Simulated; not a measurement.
# CdMgC2O5, PBE: a self-consistent calculation at fixed positions

Program: an electronic-structure code (development build), plane waves with its own PAW datasets. The cell is a crystal's, with a point defect. It was generated, and needn't be a real material.

## Input

Lengths are in Å, energies in eV and positions fractional. Keys for the starting density, mixing and convergence are left out.

```yaml
crystal:
  lattice:
    - [2.338528, 4.105244, 0.113029]
    - [-2.48207, 4.188118, 0.115279]
    - [0.045391, -2.620591, 5.141892]
  atoms:
    - { symbol: Cd, position: [0.996315, 0.966458, 0.988183] }
    - { symbol: Mg, position: [0.535204, 0.513812, 0.538861] }
    - { symbol: C, position: [0.247155, 0.280459, 0.754335] }
    - { symbol: C, position: [0.779924, 0.748252, 0.263551] }
    - { symbol: O, position: [0.770152, 0.761727, 0.854039] }
    - { symbol: O, position: [0.336186, 0.732184, 0.831524] }
    - { symbol: O, position: [0.23679, 0.252899, 0.18967] }
    - { symbol: O, position: [0.691474, 0.247238, 0.14688] }
    - { symbol: O, position: [0.265223, 0.677742, 0.176182] }
kpoints:
  mp_grid: { grid: [5, 5, 4], shift: [0.5, 0.5, 0.0] }
magnetization:
  spin_polarized: false
scf:
  occupations: { method: fermi_dirac }
  lower_state_search: "off"
hamiltonian:
  pseudopotentials: { kind: paw }
  xc: pbe
basis:
  ecutwfc: 420
```

## Result

- Free energy: -13485.3559 eV per cell, -1498.3729 eV per atom (its zero depends on the PAW datasets)
- Energy extrapolated to zero smearing: -13485.2763 eV per cell
- Valence electrons: 68
- k-points at the start of the run: 51
- Spin: not polarised

Electrons near each atom are the smooth valence density's integral over a sphere (radii in Å: Cd 1.40, Mg 1.40, C 1.06, O 0.95). The spheres may overlap, only waves up to 11 Å⁻¹ are summed, and the values aren't ionic charges.

| Atom | Electrons |
|---|---|
| Cd 1 | 21.84 |
| Mg 2 | 9.24 |
| C 3 | 2.88 |
| C 4 | 2.83 |
| O 5 | 5.86 |
| O 6 | 5.68 |
| O 7 | 5.44 |
| O 8 | 5.68 |
| O 9 | 5.61 |

Long-wave Fourier components of the smooth valence density, as its integral over the cell times exp(-iG·r), in electrons:

| h k l | d, Å | Re | Im |
|---|---|---|---|
| 0 0 1 | 5.212 | 22.3 | -1.89 |
| 0 1 0 | 4.111 | 4.42 | 8.65 |
| 1 0 0 | 3.997 | 4.49 | -2.77 |
| 1 1 -1 | 3.949 | 6.05 | 7.52 |
| 1 1 0 | 3.745 | 20.7 | 4.17 |
| 0 1 -1 | 3.677 | 29.0 | 4.18 |
| 1 0 -1 | 3.593 | 20.7 | -0.37 |
| 0 1 1 | 2.911 | 10.8 | 4.49 |
| 1 0 1 | 2.870 | 16.4 | -2.81 |
| 1 1 -2 | 2.767 | 18.4 | 6.33 |
| 0 0 2 | 2.606 | 4.77 | -3.30 |
| 1 1 1 | 2.564 | 10.6 | 5.53 |
| 0 1 -2 | 2.482 | 17.5 | -4.34 |
| 1 0 -2 | 2.455 | 9.32 | 1.42 |

This state isn't known to be the ground state.
